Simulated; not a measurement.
# NiF4Pb2, a composed functional: a self-consistent calculation at fixed positions

Program: an electronic-structure code (development build), plane waves with its own PAW datasets. The cell is a known structure type with other elements put in, at an estimated volume. It was generated, and needn't be a real material.

## Input

Lengths are in Å, energies in eV and positions fractional. Keys for the starting density, mixing and convergence are left out.

```yaml
crystal:
  lattice:
    - [0.0, 3.88793, 0.0]
    - [3.88793, 0.0, 0.0]
    - [1.943965, 1.943965, -6.345304]
  atoms:
    - { symbol: Ni, position: [0.0, 0.0, 0.0] }
    - { symbol: F, position: [0.151, 0.151, 0.698] }
    - { symbol: F, position: [0.849, 0.849, 0.302] }
    - { symbol: Pb, position: [0.352, 0.352, 0.296] }
    - { symbol: Pb, position: [0.648, 0.648, 0.704] }
    - { symbol: F, position: [0.0, 0.5, 0.0] }
    - { symbol: F, position: [0.5, 0.0, 0.0] }
kpoints:
  mp_grid: { grid: [3, 3, 2], shift: [0, 0, 0] }
magnetization:
  spin_polarized: false
scf:
  occupations: { method: fermi_dirac }
hamiltonian:
  pseudopotentials: { kind: paw }
  xc:
    exchange: hjs_pbesol
    correlation: pbesol
    exx: { coeff: 0.2, omega: 0.253 }
basis:
  ecutwfc: 420
```

## Result

The hybrid ran on the mesh above. Its free energy and density were then corrected to a 5×5×3 mesh, by adding the change that a PBEsol run showed between the two meshes.

- Free energy: -32595.3429 eV per cell, -4656.4776 eV per atom (its zero depends on the PAW datasets)
- Valence electrons: 74
- k-points at the start of the run: 8
- Spin: not polarised

Electrons near each atom are the smooth valence density's integral over a sphere (radii in Å: Ni 1.38, F 0.96, Pb 1.40). The spheres may overlap, only waves up to 11 Å⁻¹ are summed, and the values aren't ionic charges.

| Atom | Electrons |
|---|---|
| Ni 1 | 18.48 |
| F 2 | 6.72 |
| F 3 | 6.72 |
| Pb 4 | 11.82 |
| Pb 5 | 11.82 |
| F 6 | 6.77 |
| F 7 | 6.77 |

Long-wave Fourier components of the smooth valence density, as its integral over the cell times exp(-iG·r), in electrons:

| h k l | d, Å | Re | Im |
|---|---|---|---|
| 0 0 1 | 6.345 | 19.0 | 0.00 |
| 0 1 0 | 3.717 | 11.1 | 0.00 |
| 0 1 1 | 3.717 | 11.1 | 0.00 |
| 1 0 0 | 3.717 | 11.1 | 0.00 |
| 1 0 1 | 3.717 | 11.1 | 0.00 |
| 0 0 2 | 3.173 | 3.06 | 0.00 |
| 0 1 2 | 2.862 | 16.4 | 0.00 |
| 0 1 -1 | 2.862 | 16.4 | 0.00 |
| 1 0 2 | 2.862 | 16.4 | 0.00 |
| 1 0 -1 | 2.862 | 16.4 | 0.00 |
| 1 1 1 | 2.749 | 26.6 | 0.00 |
| 1 -1 0 | 2.749 | 26.6 | 0.00 |
| 1 1 0 | 2.523 | -4.00 | 0.00 |
| 1 1 2 | 2.523 | -4.01 | 0.00 |

This state isn't known to be the ground state.
